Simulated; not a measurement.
# ReF6Rb2, PBE: a self-consistent calculation at fixed positions

Program: an electronic-structure code (development build), plane waves with its own PAW datasets. The cell is strained, with displaced atoms. It was generated, and needn't be a real material.

## Input

Lengths are in Å, energies in eV and positions fractional. Keys for the starting density, mixing and convergence are left out.

```yaml
crystal:
  lattice:
    - [3.138682, 5.110081, -0.027905]
    - [-3.013148, 5.037604, 0.036027]
    - [-0.050331, 0.003692, 4.726057]
  atoms:
    - { symbol: Re, position: [0.977148, 0.010789, 0.012055] }
    - { symbol: F, position: [0.319326, 0.860645, 0.210972] }
    - { symbol: F, position: [0.84284, 0.3155, 0.209148] }
    - { symbol: F, position: [0.859185, 0.819624, 0.198276] }
    - { symbol: F, position: [0.161906, 0.145531, 0.801178] }
    - { symbol: F, position: [0.138067, 0.695292, 0.760196] }
    - { symbol: F, position: [0.688944, 0.148339, 0.76938] }
    - { symbol: Rb, position: [0.334002, 0.324611, 0.268308] }
    - { symbol: Rb, position: [0.663932, 0.66293, 0.719993] }
kpoints:
  mp_grid: { grid: [4, 4, 4], shift: [0.5, 0.5, 0.5] }
magnetization:
  spin_polarized: false
scf:
  occupations: { method: fermi_dirac }
  lower_state_search: "off"
hamiltonian:
  pseudopotentials: { kind: paw }
  xc: pbe
basis:
  ecutwfc: 420
```

## Result

- Free energy: -22256.7867 eV per cell, -2472.9763 eV per atom (its zero depends on the PAW datasets)
- Energy extrapolated to zero smearing: -22256.5949 eV per cell
- Valence electrons: 75
- k-points at the start of the run: 32
- Spin: not polarised

Electrons near each atom are the smooth valence density's integral over a sphere (radii in Å: Re 1.40, F 0.96, Rb 1.40). The spheres may overlap, only waves up to 11 Å⁻¹ are summed, and the values aren't ionic charges.

| Atom | Electrons |
|---|---|
| Re 1 | 14.67 |
| F 2 | 6.71 |
| F 3 | 6.78 |
| F 4 | 6.81 |
| F 5 | 6.76 |
| F 6 | 6.70 |
| F 7 | 6.76 |
| Rb 8 | 7.46 |
| Rb 9 | 7.46 |

Long-wave Fourier components of the smooth valence density, as its integral over the cell times exp(-iG·r), in electrons:

| h k l | d, Å | Re | Im |
|---|---|---|---|
| 1 0 0 | 5.316 | 15.1 | 1.62 |
| 0 1 0 | 5.203 | 15.3 | -0.30 |
| 1 1 0 | 5.073 | 12.9 | 0.17 |
| 0 0 1 | 4.725 | 17.7 | -0.49 |
| 1 0 -1 | 3.562 | 13.2 | 1.60 |
| 0 1 1 | 3.531 | 11.6 | -1.08 |
| 1 0 1 | 3.502 | 11.5 | 0.84 |
| 0 1 -1 | 3.466 | 13.2 | -1.31 |
| 1 1 1 | 3.461 | 8.97 | -0.03 |
| 1 1 -1 | 3.454 | 11.7 | -1.20 |
| 1 -1 0 | 3.075 | 6.16 | -1.51 |
| 2 1 0 | 2.994 | 5.51 | 4.27 |
| 1 2 0 | 2.933 | 5.41 | -1.69 |
| 2 0 0 | 2.658 | -9.68 | 2.44 |

This state isn't known to be the ground state.
